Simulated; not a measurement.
# Bi2Cl4Cu2S2, a composed functional: a self-consistent calculation at fixed positions

Program: an electronic-structure code (development build), plane waves with its own PAW datasets. The cell is strained, with displaced atoms. It was generated, and needn't be a real material.

## Input

Lengths are in Å, energies in eV and positions fractional. Keys for the starting density, mixing and convergence are left out.

```yaml
crystal:
  lattice:
    - [3.886265, 0.005066, -0.014141]
    - [1.934972, -6.252312, -0.020116]
    - [0.03063, -0.017543, -8.451633]
  atoms:
    - { symbol: Bi, position: [0.299962, 0.38739, 0.7348] }
    - { symbol: Bi, position: [0.686797, 0.584984, 0.256021] }
    - { symbol: Cl, position: [0.36571, 0.301535, 0.454973] }
    - { symbol: Cl, position: [0.639474, 0.70696, 0.935573] }
    - { symbol: Cl, position: [0.64707, 0.703837, 0.569687] }
    - { symbol: Cl, position: [0.369007, 0.289354, 0.058191] }
    - { symbol: Cu, position: [0.993433, 4.4e-05, 0.508944] }
    - { symbol: Cu, position: [0.006818, 0.997613, 0.98849] }
    - { symbol: S, position: [0.928083, 0.12974, 0.753974] }
    - { symbol: S, position: [0.068807, 0.871766, 0.26113] }
kpoints:
  mp_grid: { grid: [5, 3, 2], shift: [0.5, 0.0, 0.0] }
magnetization:
  spin_polarized: false
scf:
  occupations: { method: fermi_dirac }
  lower_state_search: "off"
hamiltonian:
  pseudopotentials: { kind: paw }
  xc: { exchange: r2scan, correlation: pbe }
basis:
  ecutwfc: 500
```

## Result

- Free energy: -44232.8105 eV per cell, -4423.2810 eV per atom (its zero depends on the PAW datasets)
- Energy extrapolated to zero smearing: -44232.8101 eV per cell
- Valence electrons: 108
- k-points at the start of the run: 16
- Spin: not polarised

Electrons near each atom are the smooth valence density's integral over a sphere (radii in Å: Bi 1.40, Cl 1.28, Cu 1.40, S 1.32). The spheres may overlap, only waves up to 11 Å⁻¹ are summed, and the values aren't ionic charges.

| Atom | Electrons |
|---|---|
| Bi 1 | 12.77 |
| Bi 2 | 12.57 |
| Cl 3 | 6.35 |
| Cl 4 | 6.24 |
| Cl 5 | 6.26 |
| Cl 6 | 6.26 |
| Cu 7 | 18.54 |
| Cu 8 | 18.47 |
| S 9 | 5.66 |
| S 10 | 5.44 |

Long-wave Fourier components of the smooth valence density, as its integral over the cell times exp(-iG·r), in electrons:

| h k l | d, Å | Re | Im |
|---|---|---|---|
| 0 0 1 | 8.451 | -2.07 | 3.50 |
| 0 1 0 | 6.255 | 15.4 | -1.45 |
| 0 1 1 | 5.038 | 13.4 | 3.53 |
| 0 1 -1 | 5.018 | -10.4 | -2.51 |
| 0 0 2 | 4.226 | 18.8 | -0.78 |
| 1 0 0 | 3.714 | 19.9 | 0.14 |
| 1 1 0 | 3.708 | 23.4 | -0.04 |
| 0 1 2 | 3.508 | 35.1 | 2.16 |
| 0 1 -2 | 3.495 | 39.4 | -1.30 |
| 1 0 1 | 3.407 | 9.19 | 1.73 |
| 1 1 1 | 3.406 | -9.45 | -2.60 |
| 1 0 -1 | 3.393 | -9.08 | -2.96 |
| 1 1 -1 | 3.386 | 9.64 | -1.20 |
| 0 2 0 | 3.127 | 22.1 | 1.39 |

This state isn't known to be the ground state.
